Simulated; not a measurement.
# BaYb2NiO5, r2SCAN: a self-consistent calculation at fixed positions

Program: an electronic-structure code (development build), plane waves with its own PAW datasets. The cell is strained, with displaced atoms. It was generated, and needn't be a real material.

## Input

Lengths are in Å, energies in eV and positions fractional. Keys for the starting density, mixing and convergence are left out.

```yaml
crystal:
  lattice:
    - [0.027587, 5.72753, 0.006445]
    - [3.741744, 0.018103, 0.027279]
    - [1.844455, 2.866582, -5.614003]
  atoms:
    - { symbol: Ba, position: [0.508454, 0.50958, 0.990036] }
    - { symbol: Yb, position: [0.209693, 0.699609, 0.583439] }
    - { symbol: Yb, position: [0.786656, 0.292117, 0.404427] }
    - { symbol: Ni, position: [0.003157, 0.011795, 0.990189] }
    - { symbol: O, position: [0.403981, 0.175318, 0.691316] }
    - { symbol: O, position: [0.879443, 0.141576, 0.739601] }
    - { symbol: O, position: [0.59722, 0.861399, 0.279334] }
    - { symbol: O, position: [0.083417, 0.864607, 0.298889] }
    - { symbol: O, position: [0.031522, 0.475887, 0.016355] }
kpoints:
  mp_grid: { grid: [4, 5, 3], shift: [0.5, 0.0, 0.5] }
magnetization:
  spin_polarized: true
scf:
  occupations: { method: fermi_dirac }
hamiltonian:
  pseudopotentials: { kind: paw }
  xc: r2scan
basis:
  ecutwfc: 500
```

## Result

- Free energy: -42276.2270 eV per cell, -4697.3586 eV per atom (its zero depends on the PAW datasets)
- Energy extrapolated to zero smearing: -42276.1764 eV per cell
- Valence electrons: 106
- k-points at the start of the run: 30
- Spin: collinear
- Total spin moment of the cell: about 0.0 μB

Electrons near each atom are the smooth valence density's integral over a sphere (radii in Å: Ba 1.40, Yb 1.40, Ni 1.38, O 0.95). The spheres may overlap, only waves up to 11 Å⁻¹ are summed, and the values aren't ionic charges. The spin moments are the program's own, from other spheres that don't overlap.

| Atom | Electrons | Spin moment, μB |
|---|---|---|
| Ba 1 | 7.40 | 0.00 |
| Yb 2 | 22.07 | 0.76 |
| Yb 3 | 22.13 | 0.80 |
| Ni 4 | 18.05 | -1.34 |
| O 5 | 5.72 | -0.04 |
| O 6 | 5.69 | -0.04 |
| O 7 | 5.70 | -0.05 |
| O 8 | 5.69 | -0.01 |
| O 9 | 5.83 | 0.00 |

Long-wave Fourier components of the smooth valence density, as its integral over the cell times exp(-iG·r), in electrons:

| h k l | d, Å | Re | Im |
|---|---|---|---|
| 0 0 1 | 5.630 | -11.6 | -0.53 |
| 1 0 0 | 5.109 | 24.3 | 0.13 |
| 1 0 1 | 5.101 | 27.9 | 0.40 |
| 0 1 0 | 3.566 | 6.68 | -2.57 |
| 0 1 1 | 3.535 | 8.19 | -2.10 |
| 1 1 1 | 3.146 | -21.4 | -2.43 |
| 1 0 -1 | 3.143 | -8.61 | 0.79 |
| 1 0 2 | 3.136 | -12.9 | -1.64 |
| 1 -1 0 | 3.119 | -19.8 | 2.96 |
| 2 0 1 | 2.864 | 34.1 | -1.77 |
| 0 0 2 | 2.815 | 18.5 | 2.71 |
| 1 1 0 | 2.762 | 38.6 | 1.45 |
| 1 -1 1 | 2.741 | 36.7 | 5.73 |
| 1 1 2 | 2.731 | 37.1 | 6.17 |

This state isn't known to be the ground state.
